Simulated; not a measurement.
# Ir2In4Se8, a composed functional: a self-consistent calculation at fixed positions

Program: an electronic-structure code (development build), plane waves with its own PAW datasets. The cell is a slab in vacuum. It was generated, and needn't be a real material.

## Input

Lengths are in Å, energies in eV and positions fractional. Keys for the starting density, mixing and convergence are left out.

```yaml
crystal:
  lattice:
    - [7.994362, 0.0, 0.0]
    - [3.641499, -6.701525, 0.0]
    - [0.0, 0.0, 22.41513027]
  atoms:
    - { symbol: Ir, position: [0.194199, 0.184765, 0.4127187] }
    - { symbol: Ir, position: [0.244804, 0.172936, 0.62079185] }
    - { symbol: In, position: [0.722442, 0.665321, 0.51673044] }
    - { symbol: In, position: [0.727437, 0.173001, 0.51653629] }
    - { symbol: In, position: [0.523632, 0.522945, 0.37920815] }
    - { symbol: In, position: [0.216494, 0.673849, 0.51543869] }
    - { symbol: Se, position: [0.39594, 0.370393, 0.45380547] }
    - { symbol: Se, position: [0.044053, 0.547423, 0.58225113] }
    - { symbol: Se, position: [0.559334, 0.51193, 0.57624259] }
    - { symbol: Se, position: [0.59919, 0.99295, 0.58401906] }
    - { symbol: Se, position: [0.384706, 0.8089, 0.45084744] }
    - { symbol: Se, position: [0.048445, 0.982513, 0.58563337] }
    - { symbol: Se, position: [0.82537, 0.368875, 0.45355171] }
    - { symbol: Se, position: [0.877894, 0.848163, 0.45878826] }
kpoints:
  mp_grid: { grid: [3, 3, 1], shift: [0.5, 0.0, 0.0] }
magnetization:
  spin_polarized: false
scf:
  occupations: { method: fermi_dirac }
  lower_state_search: "off"
hamiltonian:
  pseudopotentials: { kind: paw }
  xc: { exchange: slater, correlation: pbe }
efield:
  axis: 3
  dipole_correction: true
basis:
  ecutwfc: 420
```

## Result

- Free energy: -87502.7023 eV per cell, -6250.1930 eV per atom (its zero depends on the PAW datasets)
- Energy extrapolated to zero smearing: -87502.4291 eV per cell
- Valence electrons: 214
- k-points at the start of the run: 5
- Spin: not polarised

Electrons near each atom are the smooth valence density's integral over a sphere (radii in Å: Ir 1.40, In 1.40, Se 1.40). The spheres may overlap, only waves up to 11 Å⁻¹ are summed, and the values aren't ionic charges.

| Atom | Electrons |
|---|---|
| Ir 1 | 15.44 |
| Ir 2 | 15.45 |
| In 3 | 11.70 |
| In 4 | 11.73 |
| In 5 | 11.56 |
| In 6 | 11.75 |
| Se 7 | 15.06 |
| Se 8 | 14.89 |
| Se 9 | 14.97 |
| Se 10 | 14.90 |
| Se 11 | 15.05 |
| Se 12 | 14.83 |
| Se 13 | 15.11 |
| Se 14 | 15.00 |

Long-wave Fourier components of the smooth valence density, as its integral over the cell times exp(-iG·r), in electrons:

| h k l | d, Å | Re | Im |
|---|---|---|---|
| 0 0 1 | 22.415 | -190 | 11.2 |
| 0 0 2 | 11.208 | 129 | -16.4 |
| 0 0 3 | 7.472 | -54.7 | 12.2 |
| 1 0 0 | 7.024 | -9.60 | -6.28 |
| 1 1 0 | 6.704 | 8.50 | -6.24 |
| 1 0 1 | 6.703 | 8.78 | 10.3 |
| 1 0 -1 | 6.703 | 6.44 | -7.83 |
| 0 1 0 | 6.702 | -9.44 | -3.91 |
| 1 1 1 | 6.423 | -16.8 | -8.70 |
| 1 1 -1 | 6.423 | -2.95 | 14.0 |
| 0 1 1 | 6.421 | 8.72 | 11.7 |
| 0 1 -1 | 6.421 | 9.93 | -11.9 |
| 1 0 2 | 5.952 | -1.89 | -2.19 |
| 1 0 -2 | 5.952 | -4.22 | 24.0 |

This state isn't known to be the ground state.
